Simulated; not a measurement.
# AgLi2PbK2NaAlF6, r2SCAN: a self-consistent calculation at fixed positions

Program: an electronic-structure code (development build), plane waves with its own PAW datasets. The cell is a stack of two films. It was generated, and needn't be a real material.

## Input

Lengths are in Å, energies in eV and positions fractional. Keys for the starting density, mixing and convergence are left out.

```yaml
crystal:
  lattice:
    - [5.280732, -0.062527, -0.139764]
    - [-2.586216, -4.570529, 0.135218]
    - [-0.261647, -0.141233, 9.755469]
  atoms:
    - { symbol: Ag, position: [0.536311, 0.098706, 0.20911] }
    - { symbol: Li, position: [0.218418, 0.465941, 0.066635] }
    - { symbol: Pb, position: [0.891624, 0.743205, 0.114808] }
    - { symbol: Li, position: [0.145133, 0.416559, 0.294706] }
    - { symbol: K, position: [0.255562, 0.640153, 0.750544] }
    - { symbol: K, position: [0.659184, 0.297974, 0.461515] }
    - { symbol: Na, position: [0.645435, 0.33613, 0.868022] }
    - { symbol: Al, position: [0.938793, 0.920394, 0.600184] }
    - { symbol: F, position: [0.80432, 0.131668, 0.727483] }
    - { symbol: F, position: [0.094924, 0.235144, 0.468599] }
    - { symbol: F, position: [0.111161, 0.844234, 0.446847] }
    - { symbol: F, position: [0.79602, 0.699027, 0.732833] }
    - { symbol: F, position: [0.279928, 0.13115, 0.731651] }
    - { symbol: F, position: [0.666038, 0.79214, 0.470981] }
kpoints:
  mp_grid: { grid: [4, 4, 2], shift: [0.5, 0.0, 0.0] }
magnetization:
  spin_polarized: false
scf:
  occupations: { method: fermi_dirac }
  lower_state_search: "off"
hamiltonian:
  pseudopotentials: { kind: paw }
  xc: r2scan
basis:
  ecutwfc: 500
```

## Result

- Free energy: -29918.6986 eV per cell, -2137.0499 eV per atom (its zero depends on the PAW datasets)
- Energy extrapolated to zero smearing: -29918.6547 eV per cell
- Valence electrons: 111
- k-points at the start of the run: 16
- Spin: not polarised

Electrons near each atom are the smooth valence density's integral over a sphere (radii in Å: Ag 1.40, Li 1.40, Pb 1.40, K 1.40, Na 1.40, Al 1.40, F 0.96). The spheres may overlap, only waves up to 11 Å⁻¹ are summed, and the values aren't ionic charges.

| Atom | Electrons |
|---|---|
| Ag 1 | 17.95 |
| Li 2 | 2.52 |
| Pb 3 | 12.01 |
| Li 4 | 2.83 |
| K 5 | 7.88 |
| K 6 | 7.95 |
| Na 7 | 8.51 |
| Al 8 | 4.21 |
| F 9 | 6.76 |
| F 10 | 6.80 |
| F 11 | 6.74 |
| F 12 | 6.86 |
| F 13 | 6.76 |
| F 14 | 6.80 |

Long-wave Fourier components of the smooth valence density, as its integral over the cell times exp(-iG·r), in electrons:

| h k l | d, Å | Re | Im |
|---|---|---|---|
| 0 0 1 | 9.742 | -10.7 | -0.28 |
| 0 0 2 | 4.871 | -15.8 | -5.39 |
| 1 0 0 | 4.625 | -3.06 | 15.5 |
| 0 1 0 | 4.599 | 11.8 | -5.77 |
| 1 -1 0 | 4.527 | -5.50 | -17.9 |
| 1 0 -1 | 4.231 | -6.68 | -2.57 |
| 0 1 1 | 4.207 | -6.72 | -7.85 |
| 1 -1 -1 | 4.204 | -0.52 | -18.4 |
| 1 0 1 | 4.127 | -4.10 | 10.0 |
| 0 1 -1 | 4.112 | -6.04 | 11.9 |
| 1 -1 1 | 4.013 | -11.1 | 0.32 |
| 1 -1 -2 | 3.421 | 15.2 | 5.02 |
| 1 0 -2 | 3.409 | 10.6 | 3.57 |
| 0 1 2 | 3.395 | 1.00 | -1.23 |

This state isn't known to be the ground state.
